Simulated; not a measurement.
# ScEuN2Cl2C, PBE: a self-consistent calculation at fixed positions

Program: an electronic-structure code (development build), plane waves with its own PAW datasets. The cell is a crystal's, with a point defect. It was generated, and needn't be a real material.

## Input

Lengths are in Å, energies in eV and positions fractional. Keys for the starting density, mixing and convergence are left out.

```yaml
crystal:
  lattice:
    - [0.006773, 3.876846, -0.024342]
    - [4.51709, -1.930721, -0.03393]
    - [1.01344, 0.042769, -6.808195]
  atoms:
    - { symbol: Sc, position: [0.301968, 0.641005, 0.268304] }
    - { symbol: Eu, position: [0.67123, 0.363589, 0.726287] }
    - { symbol: "N", position: [0.133577, 0.238152, 0.558949] }
    - { symbol: "N", position: [0.883135, 0.767699, 0.443476] }
    - { symbol: Cl, position: [0.384749, 0.747128, 0.846555] }
    - { symbol: Cl, position: [0.644117, 0.263782, 0.143437] }
    - { symbol: C, position: [0.99368, 0.992806, 0.499515] }
kpoints:
  mp_grid: { grid: [5, 4, 3], shift: [0.0, 0.0, 0.5] }
magnetization:
  spin_polarized: false
scf:
  occupations: { method: fermi_dirac }
  lower_state_search: "off"
hamiltonian:
  pseudopotentials: { kind: paw }
  xc: pbe
basis:
  ecutwfc: 420
```

## Result

- Free energy: -14081.4253 eV per cell, -2011.6322 eV per atom (its zero depends on the PAW datasets)
- Energy extrapolated to zero smearing: -14080.9555 eV per cell
- Valence electrons: 56
- k-points at the start of the run: 31
- Spin: not polarised

Electrons near each atom are the smooth valence density's integral over a sphere (radii in Å: Sc 1.40, Eu 1.40, N 1.02, Cl 1.28, C 1.06). The spheres may overlap, only waves up to 11 Å⁻¹ are summed, and the values aren't ionic charges.

| Atom | Electrons |
|---|---|
| Sc 1 | 9.43 |
| Eu 2 | 14.93 |
| N 3 | 5.39 |
| N 4 | 5.56 |
| Cl 5 | 6.31 |
| Cl 6 | 6.27 |
| C 7 | 5.55 |

Long-wave Fourier components of the smooth valence density, as its integral over the cell times exp(-iG·r), in electrons:

| h k l | d, Å | Re | Im |
|---|---|---|---|
| 0 0 1 | 6.797 | -8.26 | 5.46 |
| 0 1 0 | 4.464 | -10.3 | -3.13 |
| 0 1 1 | 4.034 | 8.17 | -2.40 |
| 1 0 0 | 3.558 | -5.41 | 3.34 |
| 1 -1 0 | 3.554 | -5.12 | -4.20 |
| 0 1 -1 | 3.488 | -11.4 | 2.78 |
| 0 0 2 | 3.399 | -11.4 | -1.79 |
| 1 0 1 | 3.253 | -18.4 | -3.36 |
| 1 -1 -1 | 3.218 | -18.8 | 0.88 |
| 1 -1 1 | 3.085 | -0.67 | 1.13 |
| 1 0 -1 | 3.061 | -0.21 | 3.16 |
| 0 1 2 | 2.936 | -1.90 | 3.15 |
| 1 0 2 | 2.554 | 15.7 | -1.27 |
| 1 -1 -2 | 2.522 | 16.2 | 2.08 |

This state isn't known to be the ground state.
